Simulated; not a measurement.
# VTlYSrCa2O5, r2SCAN: a self-consistent calculation at fixed positions

Program: an electronic-structure code (development build), plane waves with its own PAW datasets. The cell is a stack of two films. It was generated, and needn't be a real material.

## Input

Lengths are in Å, energies in eV and positions fractional. Keys for the starting density, mixing and convergence are left out.

```yaml
crystal:
  lattice:
    - [3.956564, 0.071263, 0.107658]
    - [-0.085042, -4.618019, 0.059963]
    - [0.314099, -0.146601, 11.694572]
  atoms:
    - { symbol: V, position: [0.901496, 0.670399, 0.116857] }
    - { symbol: Tl, position: [0.287983, 0.168263, 0.120187] }
    - { symbol: "Y", position: [0.532299, 0.843411, 0.484874] }
    - { symbol: Sr, position: [0.56113, 0.81038, 0.85543] }
    - { symbol: Ca, position: [0.95169, 0.281165, 0.340827] }
    - { symbol: Ca, position: [0.014461, 0.303641, 0.702132] }
    - { symbol: O, position: [0.887167, 0.313011, 0.859252] }
    - { symbol: O, position: [0.468882, 0.302633, 0.373695] }
    - { symbol: O, position: [0.493668, 0.279714, 0.621399] }
    - { symbol: O, position: [0.940513, 0.768134, 0.394332] }
    - { symbol: O, position: [0.881654, 0.805528, 0.66119] }
kpoints:
  mp_grid: { grid: [5, 4, 2], shift: [0.0, 0.0, 0.0] }
magnetization:
  spin_polarized: false
scf:
  occupations: { method: fermi_dirac }
  lower_state_search: "off"
hamiltonian:
  pseudopotentials: { kind: paw }
  xc: r2scan
basis:
  ecutwfc: 500
```

## Result

- Free energy: -28280.4624 eV per cell, -2570.9511 eV per atom (its zero depends on the PAW datasets)
- Energy extrapolated to zero smearing: -28280.3087 eV per cell
- Valence electrons: 97
- k-points at the start of the run: 22
- Spin: not polarised

Electrons near each atom are the smooth valence density's integral over a sphere (radii in Å: V 1.40, Tl 1.40, Y 1.40, Sr 1.40, Ca 1.40, O 0.95). The spheres may overlap, only waves up to 11 Å⁻¹ are summed, and the values aren't ionic charges.

| Atom | Electrons |
|---|---|
| V 1 | 11.62 |
| Tl 2 | 11.34 |
| Y 3 | 9.00 |
| Sr 4 | 7.99 |
| Ca 5 | 9.09 |
| Ca 6 | 9.19 |
| O 7 | 5.62 |
| O 8 | 5.72 |
| O 9 | 5.57 |
| O 10 | 5.75 |
| O 11 | 5.55 |

Long-wave Fourier components of the smooth valence density, as its integral over the cell times exp(-iG·r), in electrons:

| h k l | d, Å | Re | Im |
|---|---|---|---|
| 0 0 1 | 11.678 | -6.77 | -3.51 |
| 0 0 2 | 5.839 | -4.01 | -4.04 |
| 0 1 0 | 4.614 | 0.05 | -6.40 |
| 0 1 1 | 4.332 | -2.44 | 2.19 |
| 0 1 -1 | 4.253 | -1.85 | 0.92 |
| 1 0 0 | 3.950 | 9.41 | 9.88 |
| 0 0 3 | 3.893 | -0.89 | -20.8 |
| 1 0 1 | 3.806 | -0.56 | -6.20 |
| 1 0 -1 | 3.681 | 12.2 | -0.07 |
| 0 1 2 | 3.669 | 5.98 | 11.6 |
| 0 1 -2 | 3.574 | 3.63 | 12.5 |
| 1 0 2 | 3.358 | -20.6 | -5.66 |
| 1 0 -2 | 3.192 | -4.98 | 3.06 |
| 1 -1 0 | 3.058 | 5.46 | -5.29 |

This state isn't known to be the ground state.
